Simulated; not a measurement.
# YRu2Si2, PBE0: a self-consistent calculation at fixed positions

Program: an electronic-structure code (development build), plane waves with its own PAW datasets. The cell matches entry 1538179 of the Crystallography Open Database, at 1.007 times its volume per atom.

## Input

Lengths are in Å, energies in eV and positions fractional. Keys for the starting density, mixing and convergence are left out.

```yaml
crystal:
  lattice:
    - [0.0, 4.16591, 0.0]
    - [4.16591, 0.0, 0.0]
    - [2.082955, 2.082955, -4.780266]
  atoms:
    - { symbol: "Y", position: [0.0, 0.0, 0.0] }
    - { symbol: Ru, position: [0.75, 0.25, 0.5] }
    - { symbol: Ru, position: [0.25, 0.75, 0.5] }
    - { symbol: Si, position: [0.375, 0.375, 0.25] }
    - { symbol: Si, position: [0.625, 0.625, 0.75] }
kpoints:
  mp_grid: { grid: [3, 3, 3], shift: [0, 0, 0] }
magnetization:
  spin_polarized: false
scf:
  occupations: { method: fermi_dirac }
hamiltonian:
  pseudopotentials: { kind: paw }
  xc: pbe0
basis:
  ecutwfc: 420
```

## Result

The hybrid ran on the mesh above. Its free energy and density were then corrected to a 5×5×4 mesh, by adding the change that a PBE run showed between the two meshes.

- Free energy: -16888.5552 eV per cell, -3377.7110 eV per atom (its zero depends on the PAW datasets)
- Valence electrons: 51
- k-points at the start of the run: 6
- Spin: not polarised

Electrons near each atom are the smooth valence density's integral over a sphere (radii in Å: Y 1.40, Ru 1.40, Si 1.40). The spheres may overlap, only waves up to 11 Å⁻¹ are summed, and the values aren't ionic charges.

| Atom | Electrons |
|---|---|
| Y 1 | 8.79 |
| Ru 2 | 15.47 |
| Ru 3 | 15.47 |
| Si 4 | 3.95 |
| Si 5 | 3.95 |

Long-wave Fourier components of the smooth valence density, as its integral over the cell times exp(-iG·r), in electrons:

| h k l | d, Å | Re | Im |
|---|---|---|---|
| 0 0 1 | 4.780 | -18.3 | 0.00 |
| 0 1 0 | 3.819 | 4.04 | 0.00 |
| 0 1 1 | 3.819 | 4.04 | 0.00 |
| 1 0 0 | 3.819 | 4.04 | 0.00 |
| 1 0 1 | 3.819 | 4.04 | 0.00 |
| 1 1 1 | 2.946 | -11.9 | 0.00 |
| 1 -1 0 | 2.946 | -11.9 | 0.00 |
| 0 1 2 | 2.531 | 5.00 | 0.00 |
| 0 1 -1 | 2.531 | 4.99 | 0.00 |
| 1 0 2 | 2.531 | 5.00 | 0.00 |
| 1 0 -1 | 2.531 | 4.99 | 0.00 |
| 1 1 0 | 2.508 | 20.1 | 0.00 |
| 1 1 2 | 2.508 | 20.1 | 0.00 |
| 1 -1 1 | 2.508 | 20.1 | 0.00 |

This state isn't known to be the ground state.
